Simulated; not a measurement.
# Lu3In3Au3, PBE: a self-consistent calculation at fixed positions

Program: an electronic-structure code (development build), plane waves with its own PAW datasets. The cell is a known structure type with other elements put in, then strained and with its atoms displaced. It was generated, and needn't be a real material.

## Input

Lengths are in Å, energies in eV and positions fractional. Keys for the starting density, mixing and convergence are left out.

```yaml
crystal:
  lattice:
    - [7.578979, 0.014831, -0.072424]
    - [-3.776645, 6.324495, -0.053484]
    - [-0.037256, -0.053279, 3.840038]
  atoms:
    - { symbol: Lu, position: [0.60378, 0.01959, 0.527191] }
    - { symbol: Lu, position: [0.392652, 0.391145, 0.47093] }
    - { symbol: Lu, position: [0.993276, 0.600195, 0.491252] }
    - { symbol: In, position: [0.261687, 0.983455, 0.013379] }
    - { symbol: In, position: [0.726494, 0.753891, 0.054379] }
    - { symbol: In, position: [0.004226, 0.25228, 0.012682] }
    - { symbol: Au, position: [0.340259, 0.679766, 0.970049] }
    - { symbol: Au, position: [0.653447, 0.306618, 0.015689] }
    - { symbol: Au, position: [0.002381, 0.001132, 0.482757] }
kpoints:
  mp_grid: { grid: [3, 3, 5], shift: [0.5, 0.0, 0.0] }
magnetization:
  spin_polarized: false
scf:
  occupations: { method: fermi_dirac }
  lower_state_search: "off"
hamiltonian:
  pseudopotentials: { kind: paw }
  xc: pbe
basis:
  ecutwfc: 420
```

## Result

- Free energy: -100443.4899 eV per cell, -11160.3878 eV per atom (its zero depends on the PAW datasets)
- Energy extrapolated to zero smearing: -100443.4520 eV per cell
- Valence electrons: 171
- k-points at the start of the run: 23
- Spin: not polarised

Electrons near each atom are the smooth valence density's integral over a sphere (radii in Å: Lu 1.40, In 1.40, Au 1.40). The spheres may overlap, only waves up to 11 Å⁻¹ are summed, and the values aren't ionic charges.

| Atom | Electrons |
|---|---|
| Lu 1 | 23.01 |
| Lu 2 | 22.88 |
| Lu 3 | 22.86 |
| In 4 | 11.78 |
| In 5 | 11.73 |
| In 6 | 11.73 |
| Au 7 | 18.07 |
| Au 8 | 18.09 |
| Au 9 | 18.20 |

Long-wave Fourier components of the smooth valence density, as its integral over the cell times exp(-iG·r), in electrons:

| h k l | d, Å | Re | Im |
|---|---|---|---|
| 1 0 0 | 6.512 | -6.08 | -0.46 |
| 1 -1 0 | 6.492 | -7.14 | -0.45 |
| 0 1 0 | 6.330 | 1.80 | -3.25 |
| 0 0 1 | 3.838 | -17.1 | -6.12 |
| 2 -1 0 | 3.789 | 8.07 | -23.0 |
| 1 1 0 | 3.692 | 6.10 | 25.2 |
| 1 -2 0 | 3.681 | 3.72 | 19.1 |
| 1 0 -1 | 3.352 | -11.3 | 1.89 |
| 0 1 -1 | 3.324 | -1.17 | -1.00 |
| 1 -1 -1 | 3.307 | -3.63 | 13.9 |
| 1 -1 1 | 3.301 | -13.2 | -5.56 |
| 1 0 1 | 3.263 | -8.77 | -4.13 |
| 2 0 0 | 3.256 | 21.6 | -0.71 |
| 2 -2 0 | 3.246 | 25.4 | 7.45 |

This state isn't known to be the ground state.
